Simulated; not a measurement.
# Bi2Ag2Eu2, a composed functional +U: a self-consistent calculation at fixed positions

Program: an electronic-structure code (development build), plane waves with its own PAW datasets. The cell matches entry 7209318 of the Crystallography Open Database, at 1.034 times its volume per atom.

## Input

Lengths are in Å, energies in eV and positions fractional. Keys for the starting density, mixing and convergence are left out.

```yaml
crystal:
  lattice:
    - [4.931028, 0.0, 0.0]
    - [-2.465514, 4.2704, 0.0]
    - [0.0, 0.0, 8.229166]
  atoms:
    - { symbol: Bi, position: [0.3333, 0.6667, 0.25] }
    - { symbol: Bi, position: [0.6666, 0.3333, 0.75] }
    - { symbol: Ag, position: [0.3333, 0.6667, 0.75] }
    - { symbol: Ag, position: [0.6666, 0.3333, 0.25] }
    - { symbol: Eu, position: [0.0, 0.0, 0.0] }
    - { symbol: Eu, position: [0.0, 0.0, 0.5] }
kpoints:
  mp_grid: { grid: [4, 4, 3], shift: [0.0, 0.0, 0.5] }
magnetization:
  spin_polarized: false
scf:
  occupations: { method: fermi_dirac, width: 0.0636 }
hamiltonian:
  pseudopotentials: { kind: paw }
  xc: { exchange: { pbe: 0.22, rpbe: 0.78 }, correlation: pbe }
  hubbard: { projectors: atomic, sites: [{ species: Eu, l: f, u_eff: 2.94 }] }
basis:
  ecutwfc: 420
```

## Result

- Free energy: -57548.1200 eV per cell, -9591.3533 eV per atom (its zero depends on the PAW datasets)
- Energy extrapolated to zero smearing: -57548.0383 eV per cell
- Valence electrons: 102
- k-points at the start of the run: 26 (the crystal's symmetry wasn't imposed)
- Spin: not polarised

Electrons near each atom are the smooth valence density's integral over a sphere (radii in Å: Bi 1.40, Ag 1.40, Eu 1.40). The spheres may overlap, only waves up to 11 Å⁻¹ are summed, and the values aren't ionic charges.

| Atom | Electrons |
|---|---|
| Bi 1 | 12.96 |
| Bi 2 | 12.96 |
| Ag 3 | 18.07 |
| Ag 4 | 18.07 |
| Eu 5 | 14.65 |
| Eu 6 | 14.65 |

Eigenvalues of the Hubbard occupation matrices (for one spin):

- Eu 5 4f: 0.00 0.01 0.01 0.31 1.00 1.00 1.00
- Eu 6 4f: 0.00 0.01 0.01 0.31 1.00 1.00 1.00

Long-wave Fourier components of the smooth valence density, as its integral over the cell times exp(-iG·r), in electrons:

| h k l | d, Å | Re | Im |
|---|---|---|---|
| 0 1 0 | 4.270 | -1.44 | 0.00 |
| 1 0 0 | 4.270 | -1.46 | -0.01 |
| 1 -1 0 | 4.270 | -1.46 | -0.01 |
| 0 0 2 | 4.115 | -27.0 | 0.00 |
| 0 1 1 | 3.790 | -8.16 | 0.00 |
| 0 1 -1 | 3.790 | 8.16 | 0.00 |
| 1 0 1 | 3.790 | 8.16 | 0.00 |
| 1 0 -1 | 3.790 | -8.16 | 0.00 |
| 1 -1 1 | 3.790 | -8.16 | 0.00 |
| 1 -1 -1 | 3.790 | 8.16 | 0.00 |
| 0 1 2 | 2.963 | 39.2 | 0.00 |
| 0 1 -2 | 2.963 | 39.2 | 0.00 |
| 1 0 2 | 2.963 | 39.2 | 0.01 |
| 1 0 -2 | 2.963 | 39.2 | 0.01 |

This state isn't known to be the ground state.
